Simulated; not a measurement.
# Nb5Sr2O9, r2SCAN: a self-consistent calculation at fixed positions

Program: an electronic-structure code (development build), plane waves with its own PAW datasets. The cell is strained, with displaced atoms. It was generated, and needn't be a real material.

## Input

Lengths are in Å, energies in eV and positions fractional. Keys for the starting density, mixing and convergence are left out.

```yaml
crystal:
  lattice:
    - [4.049612, 0.00162, -0.003797]
    - [0.00162, 4.054155, 0.003996]
    - [-0.011044, 0.011621, 11.817491]
  atoms:
    - { symbol: Nb, position: [0.999141, 0.457961, 0.503832] }
    - { symbol: Nb, position: [0.512425, 0.003008, 0.510059] }
    - { symbol: Nb, position: [0.51927, 0.516044, 0.34626] }
    - { symbol: Nb, position: [0.509125, 0.507298, 0.664046] }
    - { symbol: Nb, position: [0.458967, 0.561686, 0.001411] }
    - { symbol: Sr, position: [0.009966, 0.007174, 0.169219] }
    - { symbol: Sr, position: [0.997795, 0.992506, 0.820542] }
    - { symbol: O, position: [0.033134, 0.012853, 0.4984] }
    - { symbol: O, position: [0.028307, 0.474261, 0.320983] }
    - { symbol: O, position: [0.495343, 0.011764, 0.32233] }
    - { symbol: O, position: [0.003042, 0.49081, 0.681586] }
    - { symbol: O, position: [0.5072, 0.994132, 0.686665] }
    - { symbol: O, position: [0.489773, 0.504355, 0.166674] }
    - { symbol: O, position: [0.496915, 0.454904, 0.844639] }
    - { symbol: O, position: [0.981392, 0.513176, 0.005723] }
    - { symbol: O, position: [0.517433, 0.02384, 0.003714] }
kpoints:
  mp_grid: { grid: [5, 5, 2], shift: [0.5, 0.0, 0.5] }
magnetization:
  spin_polarized: false
scf:
  occupations: { method: cold, width: 0.1957 }
  lower_state_search: "off"
hamiltonian:
  pseudopotentials: { kind: paw }
  xc: r2scan
basis:
  ecutwfc: 500
```

## Result

- Free energy: -35064.3988 eV per cell, -2191.5249 eV per atom (its zero depends on the PAW datasets)
- Energy extrapolated to zero smearing: -35064.4025 eV per cell
- Valence electrons: 139
- k-points at the start of the run: 25
- Spin: not polarised

Electrons near each atom are the smooth valence density's integral over a sphere (radii in Å: Nb 1.40, Sr 1.40, O 0.95). The spheres may overlap, only waves up to 11 Å⁻¹ are summed, and the values aren't ionic charges.

| Atom | Electrons |
|---|---|
| Nb 1 | 12.32 |
| Nb 2 | 12.12 |
| Nb 3 | 11.93 |
| Nb 4 | 12.07 |
| Nb 5 | 12.18 |
| Sr 6 | 8.02 |
| Sr 7 | 8.05 |
| O 8 | 6.01 |
| O 9 | 5.82 |
| O 10 | 5.81 |
| O 11 | 5.86 |
| O 12 | 5.87 |
| O 13 | 5.78 |
| O 14 | 5.80 |
| O 15 | 5.79 |
| O 16 | 5.80 |

Long-wave Fourier components of the smooth valence density, as its integral over the cell times exp(-iG·r), in electrons:

| h k l | d, Å | Re | Im |
|---|---|---|---|
| 0 0 1 | 11.818 | -15.0 | 1.20 |
| 0 0 2 | 5.909 | 11.6 | -1.78 |
| 0 1 0 | 4.054 | -18.3 | -1.36 |
| 1 0 0 | 4.050 | -19.3 | -1.40 |
| 0 0 3 | 3.939 | 10.5 | -1.77 |
| 0 1 1 | 3.837 | -3.04 | 5.40 |
| 1 0 -1 | 3.833 | -2.26 | -1.08 |
| 0 1 -1 | 3.832 | -3.63 | 4.15 |
| 1 0 1 | 3.829 | -4.86 | -1.88 |
| 0 1 2 | 3.346 | 3.03 | -0.09 |
| 1 0 -2 | 3.343 | 1.68 | -0.17 |
| 0 1 -2 | 3.340 | 0.38 | 1.46 |
| 1 0 2 | 3.337 | 1.67 | -1.36 |
| 0 0 4 | 2.954 | 13.5 | -1.77 |

This state isn't known to be the ground state.
